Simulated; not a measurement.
# Ge4Cu2Fe4Hg, r2SCAN with spin-orbit coupling: a self-consistent calculation at fixed positions

Program: an electronic-structure code (development build), plane waves with its own PAW datasets. The cell is a crystal's, with a point defect. It was generated, and needn't be a real material.

## Input

Lengths are in Å, energies in eV and positions fractional. Keys for the starting density, mixing and convergence are left out.

```yaml
crystal:
  lattice:
    - [5.371046, 0.098077, -0.041629]
    - [0.078217, 4.124888, -0.148303]
    - [-0.056673, -0.253161, 7.056996]
  atoms:
    - { symbol: Ge, position: [0.252023, 0.502271, 0.806262] }
    - { symbol: Ge, position: [0.752635, 0.52776, 0.188755] }
    - { symbol: Cu, position: [0.988162, 0.988314, 0.996354] }
    - { symbol: Cu, position: [0.497706, 0.017076, 0.99744] }
    - { symbol: Fe, position: [0.251506, 0.509881, 0.150871] }
    - { symbol: Fe, position: [0.758531, 0.488701, 0.851706] }
    - { symbol: Fe, position: [0.004785, 0.492992, 0.494501] }
    - { symbol: Fe, position: [0.517393, 0.487154, 0.502322] }
    - { symbol: Ge, position: [0.231516, 0.999914, 0.361154] }
    - { symbol: Ge, position: [0.735542, 0.012199, 0.624086] }
    - { symbol: Hg, position: [0.825276, 0.00955, 0.349286] }
kpoints:
  mp_grid: { grid: [4, 5, 3], shift: [0.0, 0.5, 0.5] }
magnetization:
  noncollinear: true
  spin_orbit: true
scf:
  occupations: { method: cold, width: 0.0181 }
hamiltonian:
  pseudopotentials: { kind: paw_fr }
  xc: r2scan
basis:
  ecutwfc: 500
```

## Result

- Free energy: -62189.6194 eV per cell, -5653.6018 eV per atom (its zero depends on the PAW datasets)
- Energy extrapolated to zero smearing: -62189.6194 eV per cell
- Valence electrons: 178
- k-points at the start of the run: 31
- Spin: spinor wavefunctions, with every site's spin moment under 0.01 μB

Electrons near each atom are the smooth valence density's integral over a sphere (radii in Å: Ge 1.40, Cu 1.40, Fe 1.40, Hg 1.40). The spheres may overlap, only waves up to 11 Å⁻¹ are summed, and the values aren't ionic charges.

| Atom | Electrons |
|---|---|
| Ge 1 | 12.95 |
| Ge 2 | 13.54 |
| Cu 3 | 18.62 |
| Cu 4 | 18.50 |
| Fe 5 | 15.73 |
| Fe 6 | 15.76 |
| Fe 7 | 16.08 |
| Fe 8 | 15.81 |
| Ge 9 | 13.46 |
| Ge 10 | 13.96 |
| Hg 11 | 19.83 |

Long-wave Fourier components of the smooth valence density, as its integral over the cell times exp(-iG·r), in electrons:

| h k l | d, Å | Re | Im |
|---|---|---|---|
| 0 0 1 | 7.043 | 4.96 | -15.1 |
| 1 0 0 | 5.368 | 8.72 | 17.2 |
| 1 0 -1 | 4.298 | 1.98 | -0.78 |
| 1 0 1 | 4.241 | -9.95 | -16.0 |
| 0 1 0 | 4.115 | -5.12 | -2.01 |
| 0 1 -1 | 3.669 | 8.51 | 14.4 |
| 0 0 2 | 3.521 | 26.8 | 14.4 |
| 0 1 1 | 3.447 | 14.1 | -8.35 |
| 1 1 0 | 3.325 | 7.19 | 14.9 |
| 1 -1 0 | 3.210 | 4.08 | 8.91 |
| 1 1 -1 | 3.086 | 0.41 | 0.61 |
| 1 -1 1 | 2.974 | -7.02 | -15.4 |
| 1 0 -2 | 2.963 | -1.83 | -8.32 |
| 1 1 1 | 2.933 | -9.19 | -7.14 |

A later search on this cell and these settings reached a state 237 meV per atom lower, so the state above isn't the ground state.
